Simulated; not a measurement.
# Mg2Mo2N4, PBE: a self-consistent calculation at fixed positions

Program: an electronic-structure code (development build), plane waves with its own PAW datasets. The cell is a crystal's, with a point defect. It was generated, and needn't be a real material.

## Input

Lengths are in Å, energies in eV and positions fractional. Keys for the starting density, mixing and convergence are left out.

```yaml
crystal:
  lattice:
    - [2.984389, -0.008866, 0.038132]
    - [-1.499868, 2.468243, 0.003937]
    - [0.138209, 0.09627, 10.522763]
  atoms:
    - { symbol: Mg, position: [0.038517, 0.971366, 0.00269] }
    - { symbol: Mo, position: [0.945876, 0.996756, 0.496296] }
    - { symbol: Mo, position: [0.383559, 0.720185, 0.744145] }
    - { symbol: Mg, position: [0.714099, 0.302222, 0.272675] }
    - { symbol: "N", position: [0.340729, 0.56539, 0.164323] }
    - { symbol: "N", position: [0.666317, 0.325158, 0.63242] }
    - { symbol: "N", position: [0.248261, 0.674373, 0.370644] }
    - { symbol: "N", position: [0.710596, 0.368311, 0.873061] }
kpoints:
  mp_grid: { grid: [7, 7, 2], shift: [0.5, 0.5, 0.5] }
magnetization:
  spin_polarized: false
scf:
  occupations: { method: methfessel_paxton, width: 0.0778 }
  lower_state_search: "off"
hamiltonian:
  pseudopotentials: { kind: paw }
  xc: pbe
basis:
  ecutwfc: 420
```

## Result

- Free energy: -15295.8343 eV per cell, -1911.9793 eV per atom (its zero depends on the PAW datasets)
- Energy extrapolated to zero smearing: -15295.8339 eV per cell
- Valence electrons: 68
- k-points at the start of the run: 49
- Spin: not polarised

Electrons near each atom are the smooth valence density's integral over a sphere (radii in Å: Mg 1.40, Mo 1.40, N 1.02). The spheres may overlap, only waves up to 11 Å⁻¹ are summed, and the values aren't ionic charges.

| Atom | Electrons |
|---|---|
| Mg 1 | 9.44 |
| Mo 2 | 13.21 |
| Mo 3 | 13.42 |
| Mg 4 | 10.92 |
| N 5 | 4.77 |
| N 6 | 5.24 |
| N 7 | 5.15 |
| N 8 | 4.98 |

Long-wave Fourier components of the smooth valence density, as the integral over the cell of the density times exp(-iG·r), in electrons:

| h k l | d, Å | Re | Im |
|---|---|---|---|
| 0 0 1 | 10.519 | -6.15 | 2.50 |
| 0 0 2 | 5.259 | -2.57 | 2.38 |
| 0 0 3 | 3.506 | 2.08 | -0.68 |
| 0 0 4 | 2.630 | 14.8 | 0.22 |
| 1 -1 0 | 2.559 | -2.27 | 0.58 |
| 1 0 0 | 2.545 | 2.48 | 2.72 |
| 1 -1 1 | 2.494 | 1.13 | -2.53 |
| 1 0 1 | 2.492 | 2.98 | -6.98 |
| 1 -1 -1 | 2.480 | 4.79 | -5.22 |
| 0 1 0 | 2.463 | 2.12 | 0.13 |
| 1 0 -1 | 2.456 | -1.85 | 0.25 |
| 0 1 1 | 2.409 | -5.96 | 2.38 |
| 0 1 -1 | 2.389 | 5.63 | -0.83 |
| 1 0 2 | 2.320 | 15.9 | 1.03 |

This state isn't known to be the ground state.
